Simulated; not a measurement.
# F2La2S2, a composed functional: a self-consistent calculation at fixed positions

Program: an electronic-structure code (development build), plane waves with its own PAW datasets. The cell is strained, with displaced atoms. It was generated, and needn't be a real material.

## Input

Lengths are in Å, energies in eV and positions fractional. Keys for the starting density, mixing and convergence are left out.

```yaml
crystal:
  lattice:
    - [4.125506, 0.015003, -0.018437]
    - [0.015003, 4.045681, -0.00674]
    - [-0.031808, -0.011628, 6.977924]
  atoms:
    - { symbol: F, position: [0.753912, 0.256078, 0.992312] }
    - { symbol: F, position: [0.266774, 0.745819, 0.002945] }
    - { symbol: La, position: [0.267934, 0.253543, 0.222618] }
    - { symbol: La, position: [0.747527, 0.731428, 0.763496] }
    - { symbol: S, position: [0.243438, 0.258134, 0.650979] }
    - { symbol: S, position: [0.744931, 0.749491, 0.343803] }
kpoints:
  mp_grid: { grid: [3, 3, 2], shift: [0, 0, 0] }
magnetization:
  spin_polarized: false
scf:
  occupations: { method: methfessel_paxton, width: 0.0169 }
hamiltonian:
  pseudopotentials: { kind: paw }
  xc:
    exchange: pbe
    correlation: pbe
    exx: { coeff: 0.155, omega: 0.203 }
basis:
  ecutwfc: 420
```

## Result

The hybrid ran on the mesh above. Its free energy and density were then corrected to a 4×5×3 mesh, by adding the change that a PBE run showed between the two meshes.

- Free energy: -15940.4365 eV per cell, -2656.7394 eV per atom (its zero depends on the PAW datasets)
- Valence electrons: 48
- k-points at the start of the run: 10
- Spin: not polarised

Electrons near each atom are the smooth valence density's integral over a sphere (radii in Å: F 0.96, La 1.40, S 1.32). The spheres may overlap, only waves up to 11 Å⁻¹ are summed, and the values aren't ionic charges.

| Atom | Electrons |
|---|---|
| F 1 | 6.74 |
| F 2 | 6.74 |
| La 3 | 8.06 |
| La 4 | 8.07 |
| S 5 | 5.41 |
| S 6 | 5.41 |

Long-wave Fourier components of the smooth valence density, as its integral over the cell times exp(-iG·r), in electrons:

| h k l | d, Å | Re | Im |
|---|---|---|---|
| 0 0 1 | 6.978 | 9.61 | 0.20 |
| 1 0 0 | 4.125 | -1.25 | 0.07 |
| 0 1 0 | 4.046 | -1.46 | -0.03 |
| 1 0 -1 | 3.565 | 4.14 | -1.05 |
| 1 0 1 | 3.537 | -5.30 | 0.40 |
| 0 1 -1 | 3.505 | 3.52 | 0.28 |
| 0 1 1 | 3.495 | -4.18 | -0.96 |
| 0 0 2 | 3.489 | -0.27 | -0.57 |
| 1 1 0 | 2.899 | -1.74 | -0.83 |
| 1 -1 0 | 2.878 | 1.65 | 0.24 |
| 1 1 -1 | 2.686 | 11.2 | -0.82 |
| 1 0 -2 | 2.676 | 6.29 | -0.27 |
| 1 1 1 | 2.669 | 12.6 | -0.52 |
| 1 -1 -1 | 2.664 | -11.8 | 0.54 |

This state isn't known to be the ground state.
